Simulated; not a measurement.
# Ta2Se6Fe2, PBE with spin-orbit coupling: a self-consistent calculation at fixed positions

Program: an electronic-structure code (development build), plane waves with its own PAW datasets. The cell is a known structure type with other elements put in, at an estimated volume. It was generated, and needn't be a real material.

## Input

Lengths are in Å, energies in eV and positions fractional. Keys for the starting density, mixing and convergence are left out.

```yaml
crystal:
  lattice:
    - [6.892048, 0.0, 0.0]
    - [0.0, 3.372981, 0.0]
    - [-3.043509, 0.0, 8.759461]
  atoms:
    - { symbol: Ta, position: [0.3339, 0.3443, 0.30055] }
    - { symbol: Ta, position: [0.6661, 0.8443, 0.69945] }
    - { symbol: Se, position: [0.9392, 0.362, 0.1864] }
    - { symbol: Se, position: [0.0608, 0.862, 0.8136] }
    - { symbol: Se, position: [0.4835, 0.863, 0.1588] }
    - { symbol: Se, position: [0.5165, 0.363, 0.8412] }
    - { symbol: Se, position: [0.7177, 0.367, 0.497] }
    - { symbol: Se, position: [0.2823, 0.867, 0.503] }
    - { symbol: Fe, position: [0.1151, 0.863, 0.0891] }
    - { symbol: Fe, position: [0.8849, 0.363, 0.9109] }
kpoints:
  mp_grid: { grid: [3, 5, 2], shift: [0.0, 0.5, 0.0] }
magnetization:
  noncollinear: true
  spin_orbit: true
scf:
  occupations: { method: fermi_dirac, width: 0.026 }
hamiltonian:
  pseudopotentials: { kind: paw_fr }
  xc: pbe
basis:
  ecutwfc: 420
```

## Result

- Free energy: -61691.6482 eV per cell, -6169.1648 eV per atom (its zero depends on the PAW datasets)
- Energy extrapolated to zero smearing: -61691.6333 eV per cell
- Valence electrons: 154
- k-points at the start of the run: 12
- Spin: spinor wavefunctions, with every site's spin moment under 0.01 μB

Electrons near each atom are the smooth valence density's integral over a sphere (radii in Å: Ta 1.40, Se 1.40, Fe 1.40). The spheres may overlap, only waves up to 11 Å⁻¹ are summed, and the values aren't ionic charges.

| Atom | Electrons |
|---|---|
| Ta 1 | 11.34 |
| Ta 2 | 11.34 |
| Se 3 | 15.12 |
| Se 4 | 15.12 |
| Se 5 | 15.14 |
| Se 6 | 15.14 |
| Se 7 | 15.11 |
| Se 8 | 15.11 |
| Fe 9 | 16.08 |
| Fe 10 | 16.08 |

Long-wave Fourier components of the smooth valence density, as its integral over the cell times exp(-iG·r), in electrons:

| h k l | d, Å | Re | Im |
|---|---|---|---|
| 0 0 1 | 8.759 | 16.4 | 0.00 |
| 1 0 0 | 6.510 | 3.18 | 0.00 |
| 1 0 -1 | 6.310 | 43.0 | 0.00 |
| 1 0 1 | 4.558 | 3.05 | 0.00 |
| 0 0 2 | 4.380 | -5.68 | 0.00 |
| 1 0 -2 | 4.356 | 8.01 | 0.00 |
| 2 0 -1 | 3.442 | 27.3 | 0.00 |
| 2 0 0 | 3.255 | 13.7 | 0.00 |
| 1 0 2 | 3.182 | -0.41 | 0.00 |
| 2 0 -2 | 3.155 | -21.7 | 0.00 |
| 0 1 1 | 3.148 | -3.15 | 0.48 |
| 0 1 -1 | 3.148 | 3.15 | -0.48 |
| 1 0 -3 | 3.066 | 10.2 | 0.00 |
| 1 1 0 | 2.995 | 25.8 | -24.6 |

A later search on this cell and these settings reached a state 48 meV per atom lower, so the state above isn't the ground state.
